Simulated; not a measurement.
# Se2TbRb, a composed functional: a self-consistent calculation at fixed positions

Program: an electronic-structure code (development build), plane waves with its own PAW datasets. The cell is strained, with displaced atoms. It was generated, and needn't be a real material.

## Input

Lengths are in Å, energies in eV and positions fractional. Keys for the starting density, mixing and convergence are left out.

```yaml
crystal:
  lattice:
    - [2.117361, 3.661986, 0.000127]
    - [-2.117442, 3.662033, 0.000437]
    - [-0.000552, -2.440732, 7.906009]
  atoms:
    - { symbol: Se, position: [0.209094, 0.20967, 0.694842] }
    - { symbol: Se, position: [0.755015, 0.782728, 0.308044] }
    - { symbol: Tb, position: [0.480134, 0.521205, 0.507733], spin: 6.0 }
    - { symbol: Rb, position: [0.005088, 0.000878, 0.003106] }
kpoints:
  mp_grid: { grid: [5, 5, 3], shift: [0, 0, 0] }
magnetization:
  spin_polarized: true
scf:
  occupations: { method: fermi_dirac }
hamiltonian:
  pseudopotentials: { kind: paw }
  xc:
    exchange: pbe
    correlation: pbe
    exx: [{ coeff: 0.171, omega: 0.954 }, { coeff: 0.118 }]
basis:
  ecutwfc: 420
```

## Result

- Free energy: -24160.0618 eV per cell, -6040.0154 eV per atom (its zero depends on the PAW datasets)
- Energy extrapolated to zero smearing: -24160.0618 eV per cell
- Valence electrons: 60
- k-points at the start of the run: 38
- Spin: collinear
- Total spin moment of the cell: about 6.0 μB

Electrons near each atom are the smooth valence density's integral over a sphere (radii in Å: Se 1.40, Tb 1.40, Rb 1.40). The spheres may overlap, only waves up to 11 Å⁻¹ are summed, and the values aren't ionic charges. The spin moments are the program's own, from other spheres that don't overlap.

| Atom | Electrons | Spin moment, μB |
|---|---|---|
| Se 1 | 15.18 | -0.02 |
| Se 2 | 15.14 | -0.02 |
| Tb 3 | 16.60 | 5.97 |
| Rb 4 | 7.46 | 0.00 |

Long-wave Fourier components of the smooth valence density, as its integral over the cell times exp(-iG·r), in electrons:

| h k l | d, Å | Re | Im |
|---|---|---|---|
| 0 0 1 | 7.906 | -20.0 | 0.76 |
| 0 0 2 | 3.953 | -0.27 | -1.19 |
| 0 1 0 | 3.623 | -2.12 | 1.83 |
| 1 0 0 | 3.623 | -4.22 | -1.39 |
| 1 1 -1 | 3.619 | -8.27 | -0.67 |
| 1 0 -1 | 3.503 | -5.82 | -0.72 |
| 0 1 -1 | 3.502 | -6.19 | -1.81 |
| 1 1 0 | 3.499 | -4.46 | -3.35 |
| 0 1 1 | 3.119 | 34.7 | -1.95 |
| 1 0 1 | 3.118 | 35.7 | 2.72 |
| 1 1 -2 | 3.115 | 37.1 | 4.33 |
| 1 0 -2 | 2.901 | 4.48 | -0.94 |
| 0 1 -2 | 2.901 | 2.72 | 0.97 |
| 1 1 1 | 2.899 | 6.95 | 2.23 |

This state isn't known to be the ground state. An open f shell has many self-consistent states, and a run often ends in a higher one.
